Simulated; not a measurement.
# Sc3SnBGa4Ba, a composed functional: a self-consistent calculation at fixed positions

Program: an electronic-structure code (development build), plane waves with its own PAW datasets. The cell is a stack of two films. It was generated, and needn't be a real material.

## Input

Lengths are in Å, energies in eV and positions fractional. Keys for the starting density, mixing and convergence are left out.

```yaml
crystal:
  lattice:
    - [4.587131, 0.147521, 0.006371]
    - [0.147521, 4.490924, -0.047568]
    - [0.015214, -0.113591, 11.260469]
  atoms:
    - { symbol: Sc, position: [0.588509, 0.961928, 0.10129] }
    - { symbol: Sc, position: [0.57171, 0.438871, 0.316429] }
    - { symbol: Sc, position: [0.083206, 0.453179, 0.09957] }
    - { symbol: Sn, position: [0.085383, 0.940098, 0.309237] }
    - { symbol: B, position: [0.57866, 0.445044, 0.104194] }
    - { symbol: Ga, position: [0.150233, 0.944939, 0.516513] }
    - { symbol: Ga, position: [0.637204, 0.441157, 0.516372] }
    - { symbol: Ga, position: [0.133851, 0.443439, 0.891589] }
    - { symbol: Ga, position: [0.149223, 0.434788, 0.6456] }
    - { symbol: Ba, position: [0.636605, 0.954745, 0.762988] }
kpoints:
  mp_grid: { grid: [4, 4, 2], shift: [0.5, 0.0, 0.5] }
magnetization:
  spin_polarized: false
scf:
  occupations: { method: fermi_dirac, width: 0.0308 }
  lower_state_search: "off"
hamiltonian:
  pseudopotentials: { kind: paw }
  xc: { exchange: r2scan, correlation: pbesol }
basis:
  ecutwfc: 500
```

## Result

- Free energy: -33793.2641 eV per cell, -3379.3264 eV per atom (its zero depends on the PAW datasets)
- Energy extrapolated to zero smearing: -33793.2547 eV per cell
- Valence electrons: 112
- k-points at the start of the run: 16
- Spin: not polarised

Electrons near each atom are the smooth valence density's integral over a sphere (radii in Å: Sc 1.40, Sn 1.40, B 1.15, Ga 1.40, Ba 1.40). The spheres may overlap, only waves up to 11 Å⁻¹ are summed, and the values aren't ionic charges.

| Atom | Electrons |
|---|---|
| Sc 1 | 9.62 |
| Sc 2 | 9.62 |
| Sc 3 | 9.77 |
| Sn 4 | 12.46 |
| B 5 | 2.89 |
| Ga 6 | 12.08 |
| Ga 7 | 12.15 |
| Ga 8 | 11.98 |
| Ga 9 | 12.06 |
| Ba 10 | 7.37 |

Long-wave Fourier components of the smooth valence density, as its integral over the cell times exp(-iG·r), in electrons:

| h k l | d, Å | Re | Im |
|---|---|---|---|
| 0 0 1 | 11.259 | -12.1 | -6.56 |
| 0 0 2 | 5.629 | 6.52 | -8.59 |
| 1 0 0 | 4.580 | 9.17 | -13.6 |
| 0 1 0 | 4.483 | -14.4 | -7.16 |
| 1 0 1 | 4.248 | 7.24 | 6.60 |
| 1 0 -1 | 4.237 | -6.36 | -3.95 |
| 0 1 -1 | 4.195 | -7.99 | 8.75 |
| 0 1 1 | 4.136 | 0.65 | -11.0 |
| 0 0 3 | 3.753 | -5.35 | 5.20 |
| 1 0 2 | 3.559 | 1.17 | 1.20 |
| 1 0 -2 | 3.546 | -0.56 | -4.42 |
| 0 1 -2 | 3.543 | -4.30 | -5.29 |
| 0 1 2 | 3.472 | -8.25 | 0.80 |
| 1 1 0 | 3.313 | 0.51 | 3.05 |

This state isn't known to be the ground state.
